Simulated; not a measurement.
# NTa, PBE +U: a self-consistent calculation at fixed positions

Program: an electronic-structure code (development build), plane waves with its own PAW datasets. The cell matches entry 1538016 of the Crystallography Open Database, at 1.018 times its volume per atom.

## Input

Lengths are in Å, energies in eV and positions fractional. Keys for the starting density, mixing and convergence are left out.

```yaml
crystal:
  lattice:
    - [1.477957, 2.559894, 0.0]
    - [-1.477957, 2.559894, 0.0]
    - [0.0, 0.0, 2.900579]
  atoms:
    - { symbol: "N", position: [0.0, 0.0, 0.0] }
    - { symbol: Ta, position: [0.3333, 0.3334, 0.5] }
kpoints:
  mp_grid: { grid: [7, 7, 6], shift: [0.0, 0.0, 0.0] }
magnetization:
  spin_polarized: false
scf:
  occupations: { method: gaussian, width: 0.059 }
  lower_state_search: "off"
hamiltonian:
  pseudopotentials: { kind: paw }
  xc: pbe
  hubbard:
    projectors: all-electron-ortho-atomic
    sites: [{ species: Ta, l: d, u_eff: 5.94 }]
basis:
  ecutwfc: 420
```

## Result

- Free energy: -10311.8250 eV per cell, -5155.9125 eV per atom (its zero depends on the PAW datasets)
- Energy extrapolated to zero smearing: -10311.8248 eV per cell
- Valence electrons: 18
- k-points at the start of the run: 64
- Spin: not polarised

Electrons near each atom are the smooth valence density's integral over a sphere (radii in Å: N 1.02, Ta 1.40). The spheres may overlap, only waves up to 11 Å⁻¹ are summed, and the values aren't ionic charges.

| Atom | Electrons |
|---|---|
| N 1 | 5.07 |
| Ta 2 | 11.54 |

Eigenvalues of the Hubbard occupation matrices (for one spin):

- Ta 2 5d: 0.25 0.25 0.41 0.41 0.51

Long-wave Fourier components of the smooth valence density, as its integral over the cell times exp(-iG·r), in electrons:

| h k l | d, Å | Re | Im |
|---|---|---|---|
| 0 0 1 | 2.901 | -3.03 | 0.00 |
| 0 1 0 | 2.560 | 0.27 | -4.54 |
| 1 0 0 | 2.560 | 0.27 | -4.54 |
| 1 1 0 | 2.560 | 0.27 | 4.54 |
| 0 1 1 | 1.919 | 3.54 | 2.68 |
| 0 1 -1 | 1.919 | 3.54 | 2.68 |
| 1 0 1 | 1.919 | 3.54 | 2.68 |
| 1 0 -1 | 1.919 | 3.54 | 2.68 |
| 1 1 1 | 1.919 | 3.54 | -2.68 |
| 1 1 -1 | 1.919 | 3.54 | -2.68 |
| 1 2 0 | 1.478 | 2.54 | 0.00 |
| 1 -1 0 | 1.478 | 2.54 | 0.00 |
| 2 1 0 | 1.478 | 2.54 | 0.00 |
| 0 0 2 | 1.450 | 2.46 | 0.00 |

This state isn't known to be the ground state.
